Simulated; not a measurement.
# CuB15N16, PBE: a self-consistent calculation at fixed positions

Program: an electronic-structure code (development build), plane waves with its own PAW datasets. The cell is a slab in vacuum. It was generated, and needn't be a real material.

## Input

Lengths are in Å, energies in eV and positions fractional. Keys for the starting density, mixing and convergence are left out.

```yaml
crystal:
  lattice:
    - [9.94188194, 0.0, 0.0]
    - [-4.97094097, 8.60992232, 0.0]
    - [0.0, 0.0, 12.0]
  atoms:
    - { symbol: Cu, position: [0.0, 0.0, 0.5], spin: 1.0 }
    - { symbol: B, position: [0.0, 0.25, 0.5] }
    - { symbol: B, position: [0.0, 0.5, 0.5] }
    - { symbol: B, position: [0.0, 0.75, 0.5] }
    - { symbol: B, position: [0.25, 0.0, 0.5] }
    - { symbol: B, position: [0.25, 0.25, 0.5] }
    - { symbol: B, position: [0.25, 0.5, 0.5] }
    - { symbol: B, position: [0.25, 0.75, 0.5] }
    - { symbol: B, position: [0.5, 0.0, 0.5] }
    - { symbol: B, position: [0.5, 0.25, 0.5] }
    - { symbol: B, position: [0.5, 0.5, 0.5] }
    - { symbol: B, position: [0.5, 0.75, 0.5] }
    - { symbol: B, position: [0.75, 0.0, 0.5] }
    - { symbol: B, position: [0.75, 0.25, 0.5] }
    - { symbol: B, position: [0.75, 0.5, 0.5] }
    - { symbol: B, position: [0.75, 0.75, 0.5] }
    - { symbol: "N", position: [0.083166957, 0.166333913, 0.5] }
    - { symbol: "N", position: [0.083333333, 0.416666667, 0.5] }
    - { symbol: "N", position: [0.083333333, 0.666666667, 0.5] }
    - { symbol: "N", position: [0.083166957, 0.916833043, 0.5] }
    - { symbol: "N", position: [0.333333333, 0.166666667, 0.5] }
    - { symbol: "N", position: [0.333333333, 0.416666667, 0.5] }
    - { symbol: "N", position: [0.333333333, 0.666666667, 0.5] }
    - { symbol: "N", position: [0.333333333, 0.916666667, 0.5] }
    - { symbol: "N", position: [0.583333333, 0.166666667, 0.5] }
    - { symbol: "N", position: [0.583333333, 0.416666667, 0.5] }
    - { symbol: "N", position: [0.583333333, 0.666666667, 0.5] }
    - { symbol: "N", position: [0.583333333, 0.916666667, 0.5] }
    - { symbol: "N", position: [0.833333333, 0.166666667, 0.5] }
    - { symbol: "N", position: [0.833333333, 0.416666667, 0.5] }
    - { symbol: "N", position: [0.833333333, 0.666666667, 0.5] }
    - { symbol: "N", position: [0.833666087, 0.916833043, 0.5] }
kpoints:
  mp_grid: { grid: [2, 2, 1], shift: [0.0, 0.0, 0.0] }
magnetization:
  spin_polarized: true
scf:
  occupations: { method: fermi_dirac }
hamiltonian:
  pseudopotentials: { kind: paw }
  xc: pbe
basis:
  ecutwfc: 420
total_charge: -1
```

## Result

- Free energy: -15130.8244 eV per cell, -472.8383 eV per atom (its zero depends on the PAW datasets)
- Energy extrapolated to zero smearing: -15130.7528 eV per cell
- Valence electrons: 145
- k-points at the start of the run: 2
- Spin: collinear
- Total spin moment of the cell: about -1.0 μB

Electrons near each atom are the smooth valence density's integral over a sphere (radii in Å: Cu 1.40, B 1.15, N 1.02). The spheres may overlap, only waves up to 11 Å⁻¹ are summed, and the values aren't ionic charges. The spin moments are the program's own, from other spheres that don't overlap.

| Atom | Electrons | Spin moment, μB |
|---|---|---|
| Cu 1 | 23.59 | -0.33 |
| B 2 | 4.64 | -0.01 |
| B 3 | 4.62 | 0.00 |
| B 4 | 4.64 | -0.01 |
| B 5 | 4.64 | -0.01 |
| B 6 | 4.64 | -0.01 |
| B 7 | 4.61 | 0.00 |
| B 8 | 4.61 | 0.00 |
| B 9 | 4.62 | 0.00 |
| B 10 | 4.61 | 0.00 |
| B 11 | 4.62 | 0.00 |
| B 12 | 4.61 | 0.00 |
| B 13 | 4.64 | -0.01 |
| B 14 | 4.61 | 0.00 |
| B 15 | 4.61 | 0.00 |
| B 16 | 4.64 | -0.01 |
| N 17 | 6.20 | -0.07 |
| N 18 | 5.56 | -0.01 |
| N 19 | 5.56 | -0.01 |
| N 20 | 6.20 | -0.07 |
| N 21 | 5.57 | 0.00 |
| N 22 | 5.56 | -0.01 |
| N 23 | 5.57 | 0.00 |
| N 24 | 5.56 | -0.01 |
| N 25 | 5.57 | 0.00 |
| N 26 | 5.57 | 0.00 |
| N 27 | 5.56 | -0.01 |
| N 28 | 5.56 | -0.01 |
| N 29 | 5.57 | 0.00 |
| N 30 | 5.57 | 0.00 |
| N 31 | 5.57 | 0.00 |
| N 32 | 6.20 | -0.07 |

Long-wave Fourier components of the smooth valence density, as its integral over the cell times exp(-iG·r), in electrons:

| h k l | d, Å | Re | Im |
|---|---|---|---|
| 0 0 1 | 12.000 | -140 | 0.00 |
| 0 1 0 | 8.610 | 15.8 | 0.03 |
| 1 0 0 | 8.610 | 15.8 | -0.03 |
| 1 -1 0 | 8.610 | 15.8 | 0.03 |
| 0 1 1 | 6.996 | -15.5 | -0.03 |
| 0 1 -1 | 6.996 | -15.5 | -0.03 |
| 1 0 1 | 6.996 | -15.5 | 0.03 |
| 1 0 -1 | 6.996 | -15.5 | 0.03 |
| 1 -1 1 | 6.996 | -15.5 | -0.03 |
| 1 -1 -1 | 6.996 | -15.5 | -0.03 |
| 0 0 2 | 6.000 | 127 | 0.00 |
| 1 1 0 | 4.971 | 14.9 | 0.00 |
| 1 -2 0 | 4.971 | 14.9 | 0.00 |
| 2 -1 0 | 4.971 | 14.9 | 0.00 |

This state isn't known to be the ground state.
